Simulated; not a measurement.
# Rh4Ga9Ir15, a composed functional: a self-consistent calculation at fixed positions

Program: an electronic-structure code (development build), plane waves with its own PAW datasets. The cell is a stack of two films. It was generated, and needn't be a real material.

## Input

Lengths are in Å, energies in eV and positions fractional. Keys for the starting density, mixing and convergence are left out.

```yaml
crystal:
  lattice:
    - [4.11399, -0.000844, 0.006406]
    - [-0.00078, 3.828551, 0.016812]
    - [0.045107, 0.127988, 29.167182]
  atoms:
    - { symbol: Rh, position: [0.199982, 0.804352, 0.113697] }
    - { symbol: Rh, position: [0.197841, 0.757242, 0.257665] }
    - { symbol: Ga, position: [0.202852, 0.279741, 0.041927] }
    - { symbol: Ga, position: [0.175238, 0.322793, 0.188508] }
    - { symbol: Ga, position: [0.702669, 0.290529, 0.11051] }
    - { symbol: Ga, position: [0.713208, 0.232361, 0.25875] }
    - { symbol: Rh, position: [0.706307, 0.808098, 0.038556] }
    - { symbol: Rh, position: [0.703758, 0.783778, 0.189938] }
    - { symbol: Ir, position: [0.814283, 0.710727, 0.408036] }
    - { symbol: Ir, position: [0.79023, 0.683894, 0.543533] }
    - { symbol: Ir, position: [0.813171, 0.697129, 0.682135] }
    - { symbol: Ir, position: [0.805269, 0.66659, 0.823142] }
    - { symbol: Ir, position: [0.776821, 0.684837, 0.953777] }
    - { symbol: Ir, position: [0.815476, 0.17869, 0.34467] }
    - { symbol: Ir, position: [0.82273, 0.178572, 0.478354] }
    - { symbol: Ir, position: [0.831202, 0.166449, 0.616312] }
    - { symbol: Ir, position: [0.797658, 0.175407, 0.745724] }
    - { symbol: Ir, position: [0.809433, 0.182076, 0.885662] }
    - { symbol: Ir, position: [0.328256, 0.144699, 0.411635] }
    - { symbol: Ir, position: [0.301729, 0.209945, 0.548776] }
    - { symbol: Ir, position: [0.297335, 0.162513, 0.681923] }
    - { symbol: Ir, position: [0.304872, 0.18518, 0.824741] }
    - { symbol: Ir, position: [0.288221, 0.184721, 0.956925] }
    - { symbol: Ga, position: [0.297594, 0.688954, 0.346486] }
    - { symbol: Ga, position: [0.301956, 0.665357, 0.481347] }
    - { symbol: Ga, position: [0.299892, 0.668208, 0.617147] }
    - { symbol: Ga, position: [0.322586, 0.616, 0.747794] }
    - { symbol: Ga, position: [0.329212, 0.681414, 0.884966] }
kpoints:
  mp_grid: { grid: [5, 5, 1], shift: [0.0, 0.5, 0.5] }
magnetization:
  spin_polarized: false
scf:
  occupations: { method: fermi_dirac, width: 0.0504 }
  lower_state_search: "off"
hamiltonian:
  pseudopotentials: { kind: paw }
  xc: { exchange: r2scan, correlation: pbesol }
basis:
  ecutwfc: 500
```

## Result

- Free energy: -239278.8419 eV per cell, -8545.6729 eV per atom (its zero depends on the PAW datasets)
- Energy extrapolated to zero smearing: -239278.7303 eV per cell
- Valence electrons: 440
- k-points at the start of the run: 13
- Spin: not polarised

Electrons near each atom are the smooth valence density's integral over a sphere (radii in Å: Rh 1.40, Ga 1.40, Ir 1.40). The spheres may overlap, only waves up to 11 Å⁻¹ are summed, and the values aren't ionic charges.

| Atom | Electrons |
|---|---|
| Rh 1 | 16.05 |
| Rh 2 | 16.11 |
| Ga 3 | 11.97 |
| Ga 4 | 11.94 |
| Ga 5 | 11.88 |
| Ga 6 | 11.99 |
| Rh 7 | 16.08 |
| Rh 8 | 16.12 |
| Ir 9 | 16.06 |
| Ir 10 | 15.98 |
| Ir 11 | 16.05 |
| Ir 12 | 15.98 |
| Ir 13 | 15.89 |
| Ir 14 | 15.93 |
| Ir 15 | 15.96 |
| Ir 16 | 16.00 |
| Ir 17 | 15.95 |
| Ir 18 | 16.02 |
| Ir 19 | 15.99 |
| Ir 20 | 15.95 |
| Ir 21 | 16.07 |
| Ir 22 | 16.01 |
| Ir 23 | 15.81 |
| Ga 24 | 12.12 |
| Ga 25 | 12.13 |
| Ga 26 | 12.14 |
| Ga 27 | 12.09 |
| Ga 28 | 12.24 |

Long-wave Fourier components of the smooth valence density, as its integral over the cell times exp(-iG·r), in electrons:

| h k l | d, Å | Re | Im |
|---|---|---|---|
| 0 0 1 | 29.166 | -12.9 | 18.6 |
| 0 0 2 | 14.583 | 3.46 | 4.03 |
| 0 0 3 | 9.722 | -7.64 | -0.90 |
| 0 0 4 | 7.292 | -12.4 | 12.7 |
| 0 0 5 | 5.833 | -0.43 | -7.23 |
| 0 0 6 | 4.861 | -4.44 | -22.5 |
| 0 0 7 | 4.167 | -9.53 | 20.6 |
| 1 0 0 | 4.114 | 7.68 | 11.0 |
| 1 0 1 | 4.075 | -7.87 | -3.32 |
| 1 0 -1 | 4.072 | -1.96 | 3.92 |
| 1 0 2 | 3.963 | -7.72 | -2.68 |
| 1 0 -2 | 3.956 | 1.13 | 4.82 |
| 0 1 0 | 3.828 | 9.21 | 0.89 |
| 0 1 1 | 3.800 | 11.6 | -0.67 |

This state isn't known to be the ground state.
